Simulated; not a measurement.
# Ho2H4, PBE: a self-consistent calculation at fixed positions

Program: an electronic-structure code (development build), plane waves with its own PAW datasets. The cell is strained, with displaced atoms. It was generated, and needn't be a real material.

## Input

Lengths are in Å, energies in eV and positions fractional. Keys for the starting density, mixing and convergence are left out.

```yaml
crystal:
  lattice:
    - [-2.588628, 5.176222, 2.764859]
    - [2.518244, 0.034735, 2.625006]
    - [2.554784, 2.572091, -0.001805]
  atoms:
    - { symbol: Ho, position: [0.003451, 0.032001, 0.982412] }
    - { symbol: Ho, position: [0.504713, 0.451783, 0.96164] }
    - { symbol: H, position: [0.126885, 0.378963, 0.235654] }
    - { symbol: H, position: [0.5295, 0.858919, 0.355702] }
    - { symbol: H, position: [0.381546, 0.101146, 0.764251] }
    - { symbol: H, position: [0.888543, 0.632199, 0.770219] }
kpoints:
  mp_grid: { grid: [3, 6, 6], shift: [0.5, 0.5, 0.0] }
magnetization:
  spin_polarized: false
scf:
  occupations: { method: fermi_dirac }
  lower_state_search: "off"
hamiltonian:
  pseudopotentials: { kind: paw }
  xc: pbe
basis:
  ecutwfc: 420
```

## Result

- Free energy: -22700.1320 eV per cell, -3783.3553 eV per atom (its zero depends on the PAW datasets)
- Energy extrapolated to zero smearing: -22699.4750 eV per cell
- Valence electrons: 46
- k-points at the start of the run: 54
- Spin: not polarised

Electrons near each atom are the smooth valence density's integral over a sphere (radii in Å: Ho 1.40, H 0.66). The spheres may overlap, only waves up to 11 Å⁻¹ are summed, and the values aren't ionic charges.

| Atom | Electrons |
|---|---|
| Ho 1 | 18.99 |
| Ho 2 | 19.09 |
| H 3 | 0.70 |
| H 4 | 0.74 |
| H 5 | 0.70 |
| H 6 | 0.70 |

Long-wave Fourier components of the smooth valence density, as the integral over the cell of the density times exp(-iG·r), in electrons:

| h k l | d, Å | Re | Im |
|---|---|---|---|
| 1 0 0 | 6.095 | -0.27 | -0.41 |
| 0 1 0 | 3.138 | 0.40 | -6.77 |
| 1 0 1 | 3.095 | 0.42 | -1.71 |
| 0 1 1 | 3.078 | 1.41 | -8.54 |
| 2 0 0 | 3.048 | 28.4 | -0.91 |
| 0 0 1 | 2.997 | 26.4 | 4.85 |
| 1 1 1 | 2.994 | 25.0 | 5.18 |
| 1 -1 0 | 2.942 | 25.3 | -2.03 |
| 1 1 0 | 2.659 | 21.4 | 0.15 |
| 2 0 1 | 2.571 | 21.4 | 2.92 |
| 1 -1 -1 | 2.553 | 19.8 | -6.33 |
| 2 1 1 | 2.415 | 1.40 | -7.14 |
| 1 0 -1 | 2.411 | 1.12 | 1.36 |
| 2 -1 0 | 2.335 | 1.27 | 5.57 |

This state isn't known to be the ground state. Spin polarisation was switched off, and a magnetic state may lie much lower.
